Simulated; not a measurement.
# Fe3O7PrBa2, LDA +U: a self-consistent calculation at fixed positions

Program: an electronic-structure code (development build), plane waves with its own PAW datasets. The cell is a known structure type with other elements put in, at an estimated volume. It was generated, and needn't be a real material.

## Input

Lengths are in Å, energies in eV and positions fractional. Keys for the starting density, mixing and convergence are left out.

```yaml
crystal:
  lattice:
    - [3.86122862, 0.0, 0.0]
    - [0.0, 3.86122862, 0.0]
    - [0.0, 0.0, 11.66903041]
  atoms:
    - { symbol: Fe, position: [0.0, 0.0, 0.3516] }
    - { symbol: Fe, position: [0.0, 0.0, 0.6484] }
    - { symbol: O, position: [0.5, 0.0, 0.0] }
    - { symbol: Pr, position: [0.5, 0.5, 0.5] }
    - { symbol: O, position: [0.0, 0.5, 0.373] }
    - { symbol: O, position: [0.0, 0.5, 0.627] }
    - { symbol: O, position: [0.0, 0.0, 0.163] }
    - { symbol: O, position: [0.0, 0.0, 0.837] }
    - { symbol: O, position: [0.5, 0.0, 0.362] }
    - { symbol: O, position: [0.5, 0.0, 0.638] }
    - { symbol: Ba, position: [0.5, 0.5, 0.1894] }
    - { symbol: Ba, position: [0.5, 0.5, 0.8106] }
    - { symbol: Fe, position: [0.0, 0.0, 0.0] }
kpoints:
  mp_grid: { grid: [5, 5, 2], shift: [0.0, 0.0, 0.5] }
magnetization:
  spin_polarized: false
scf:
  occupations: { method: fermi_dirac }
hamiltonian:
  pseudopotentials: { kind: paw }
  xc: lda
  hubbard:
    projectors: atomic
    sites:
      - { species: Fe, l: d, u_eff: 5.62 }
      - { species: Pr, l: f, u_eff: 4.45 }
basis:
  ecutwfc: 420
```

## Result

- Free energy: -35450.5488 eV per cell, -2726.9653 eV per atom (its zero depends on the PAW datasets)
- Energy extrapolated to zero smearing: -35450.4491 eV per cell
- Valence electrons: 123
- k-points at the start of the run: 9
- Spin: not polarised

Electrons near each atom are the smooth valence density's integral over a sphere (radii in Å: Fe 1.40, O 0.95, Pr 1.40, Ba 1.40). The spheres may overlap, only waves up to 11 Å⁻¹ are summed, and the values aren't ionic charges.

| Atom | Electrons |
|---|---|
| Fe 1 | 16.32 |
| Fe 2 | 16.32 |
| O 3 | 5.59 |
| Pr 4 | 10.45 |
| O 5 | 5.71 |
| O 6 | 5.71 |
| O 7 | 5.61 |
| O 8 | 5.61 |
| O 9 | 5.69 |
| O 10 | 5.69 |
| Ba 11 | 7.41 |
| Ba 12 | 7.41 |
| Fe 13 | 16.25 |

Eigenvalues of the Hubbard occupation matrices (for one spin):

- Fe 1 3d: 0.23 0.36 0.95 0.97 0.98
- Fe 2 3d: 0.23 0.36 0.95 0.97 0.98
- Pr 4 4f: 0.01 0.02 0.02 0.02 0.03 0.08 0.92
- Fe 13 3d: 0.20 0.42 0.92 0.95 0.95

Long-wave Fourier components of the smooth valence density, as its integral over the cell times exp(-iG·r), in electrons:

| h k l | d, Å | Re | Im |
|---|---|---|---|
| 0 0 1 | 11.669 | -12.1 | 0.00 |
| 0 0 2 | 5.835 | 3.75 | 0.00 |
| 0 0 3 | 3.890 | 31.3 | 0.00 |
| 0 1 0 | 3.861 | 36.0 | 0.00 |
| 1 0 0 | 3.861 | 25.7 | 0.00 |
| 0 1 1 | 3.666 | 12.0 | 0.00 |
| 0 1 -1 | 3.666 | 12.0 | 0.00 |
| 1 0 1 | 3.666 | 0.84 | 0.00 |
| 1 0 -1 | 3.666 | 0.84 | 0.00 |
| 0 1 2 | 3.220 | 3.41 | 0.00 |
| 0 1 -2 | 3.220 | 3.41 | 0.00 |
| 1 0 2 | 3.220 | -3.31 | 0.00 |
| 1 0 -2 | 3.220 | -3.31 | 0.00 |
| 0 0 4 | 2.917 | -19.7 | 0.00 |

This state isn't known to be the ground state.
